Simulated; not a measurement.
# Cs2Se2Ca2, r2SCAN with spin-orbit coupling: a self-consistent calculation at fixed positions

Program: an electronic-structure code (development build), plane waves with its own PAW datasets. The cell is a known structure type with other elements put in, then strained and with its atoms displaced. It was generated, and needn't be a real material.

## Input

Lengths are in Å, energies in eV and positions fractional. Keys for the starting density, mixing and convergence are left out.

```yaml
crystal:
  lattice:
    - [5.102674, -0.021732, -0.017199]
    - [-0.021732, 5.051811, 0.005202]
    - [-0.027874, 0.008431, 8.221268]
  atoms:
    - { symbol: Cs, position: [0.250507, 0.316427, 0.639783] }
    - { symbol: Cs, position: [0.699644, 0.691298, 0.310395] }
    - { symbol: Se, position: [0.29533, 0.350811, 0.172887] }
    - { symbol: Se, position: [0.684154, 0.850103, 0.817896] }
    - { symbol: Ca, position: [0.803876, 0.260594, 0.028098] }
    - { symbol: Ca, position: [0.302079, 0.79707, 0.004487] }
kpoints:
  mp_grid: { grid: [4, 4, 3], shift: [0.0, 0.0, 0.0] }
magnetization:
  noncollinear: true
  spin_orbit: true
scf:
  occupations: { method: fermi_dirac, width: 0.1491 }
hamiltonian:
  pseudopotentials: { kind: paw_fr }
  xc: r2scan
basis:
  ecutwfc: 500
```

## Result

- Free energy: -25942.9281 eV per cell, -4323.8214 eV per atom (its zero depends on the PAW datasets)
- Energy extrapolated to zero smearing: -25942.7308 eV per cell
- Valence electrons: 70
- k-points at the start of the run: 26
- Spin: spinor wavefunctions, with every site's spin moment under 0.01 μB

Electrons near each atom are the smooth valence density's integral over a sphere (radii in Å: Cs 1.40, Se 1.40, Ca 1.40). The spheres may overlap, only waves up to 11 Å⁻¹ are summed, and the values aren't ionic charges.

| Atom | Electrons |
|---|---|
| Cs 1 | 6.69 |
| Cs 2 | 6.76 |
| Se 3 | 15.23 |
| Se 4 | 15.14 |
| Ca 5 | 8.56 |
| Ca 6 | 8.69 |

Long-wave Fourier components of the smooth valence density, as its integral over the cell times exp(-iG·r), in electrons:

| h k l | d, Å | Re | Im |
|---|---|---|---|
| 0 0 1 | 8.221 | 23.6 | -2.68 |
| 1 0 0 | 5.102 | -11.3 | -0.88 |
| 0 1 0 | 5.052 | -2.71 | -0.18 |
| 1 0 -1 | 4.348 | 9.61 | 0.88 |
| 1 0 1 | 4.322 | -16.3 | -0.11 |
| 0 1 1 | 4.308 | -9.23 | 14.7 |
| 0 1 -1 | 4.300 | 15.5 | -13.6 |
| 0 0 2 | 4.111 | -6.71 | -5.17 |
| 1 -1 0 | 3.605 | 12.8 | 18.2 |
| 1 1 0 | 3.575 | -15.0 | 5.22 |
| 1 -1 -1 | 3.309 | -1.09 | 11.0 |
| 1 -1 1 | 3.294 | -14.3 | 3.07 |
| 1 1 -1 | 3.282 | 3.08 | 4.59 |
| 1 1 1 | 3.274 | 7.66 | -5.79 |

This state isn't known to be the ground state.
